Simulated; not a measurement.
# YBr6LiCs2, PBE: a self-consistent calculation at fixed positions

Program: an electronic-structure code (development build), plane waves with its own PAW datasets. The cell is a known structure type with other elements put in, at an estimated volume. It was generated, and needn't be a real material.

## Input

Lengths are in Å, energies in eV and positions fractional. Keys for the starting density, mixing and convergence are left out.

```yaml
crystal:
  lattice:
    - [0.0, 5.475124, 5.475124]
    - [5.475124, 0.0, 5.475124]
    - [5.475124, 5.475124, 0.0]
  atoms:
    - { symbol: "Y", position: [0.0, 0.0, 0.0] }
    - { symbol: Br, position: [0.74954, 0.25046, 0.25046] }
    - { symbol: Br, position: [0.25046, 0.74954, 0.25046] }
    - { symbol: Br, position: [0.25046, 0.74954, 0.74954] }
    - { symbol: Br, position: [0.74954, 0.25046, 0.74954] }
    - { symbol: Br, position: [0.25046, 0.25046, 0.74954] }
    - { symbol: Br, position: [0.74954, 0.74954, 0.25046] }
    - { symbol: Li, position: [0.5, 0.5, 0.5] }
    - { symbol: Cs, position: [0.25, 0.25, 0.25] }
    - { symbol: Cs, position: [0.75, 0.75, 0.75] }
kpoints:
  mp_grid: { grid: [3, 3, 3], shift: [0.0, 0.0, 0.0] }
magnetization:
  spin_polarized: false
scf:
  occupations: { method: gaussian, width: 0.1918 }
  lower_state_search: "off"
hamiltonian:
  pseudopotentials: { kind: paw }
  xc: pbe
basis:
  ecutwfc: 420
```

## Result

- Free energy: -32112.3365 eV per cell, -3211.2336 eV per atom (its zero depends on the PAW datasets)
- Energy extrapolated to zero smearing: -32112.3365 eV per cell
- Valence electrons: 74
- k-points at the start of the run: 4
- Spin: not polarised

Electrons near each atom are the smooth valence density's integral over a sphere (radii in Å: Y 1.40, Br 1.40, Li 1.40, Cs 1.40). The spheres may overlap, only waves up to 11 Å⁻¹ are summed, and the values aren't ionic charges.

| Atom | Electrons |
|---|---|
| Y 1 | 8.87 |
| Br 2 | 6.14 |
| Br 3 | 6.14 |
| Br 4 | 6.14 |
| Br 5 | 6.14 |
| Br 6 | 6.14 |
| Br 7 | 6.14 |
| Li 8 | 2.51 |
| Cs 9 | 6.68 |
| Cs 10 | 6.68 |

Long-wave Fourier components of the smooth valence density, as the integral over the cell of the density times exp(-iG·r), in electrons:

| h k l | d, Å | Re | Im |
|---|---|---|---|
| 0 0 1 | 6.322 | 6.25 | 0.00 |
| 0 1 0 | 6.322 | 6.25 | 0.00 |
| 1 0 0 | 6.322 | 6.25 | 0.00 |
| 1 1 1 | 6.322 | 6.25 | 0.00 |
| 0 1 1 | 5.475 | 9.14 | 0.00 |
| 1 0 1 | 5.475 | 9.14 | 0.00 |
| 1 1 0 | 5.475 | 9.14 | 0.00 |
| 1 2 1 | 3.872 | 9.19 | 0.00 |
| 2 1 1 | 3.872 | 9.19 | 0.00 |
| 0 1 -1 | 3.872 | 9.19 | 0.00 |
| 1 0 -1 | 3.872 | 9.19 | 0.00 |
| 1 1 2 | 3.872 | 9.19 | 0.00 |
| 1 -1 0 | 3.872 | 9.19 | 0.00 |
| 0 1 2 | 3.302 | 3.89 | 0.00 |

This state isn't known to be the ground state.
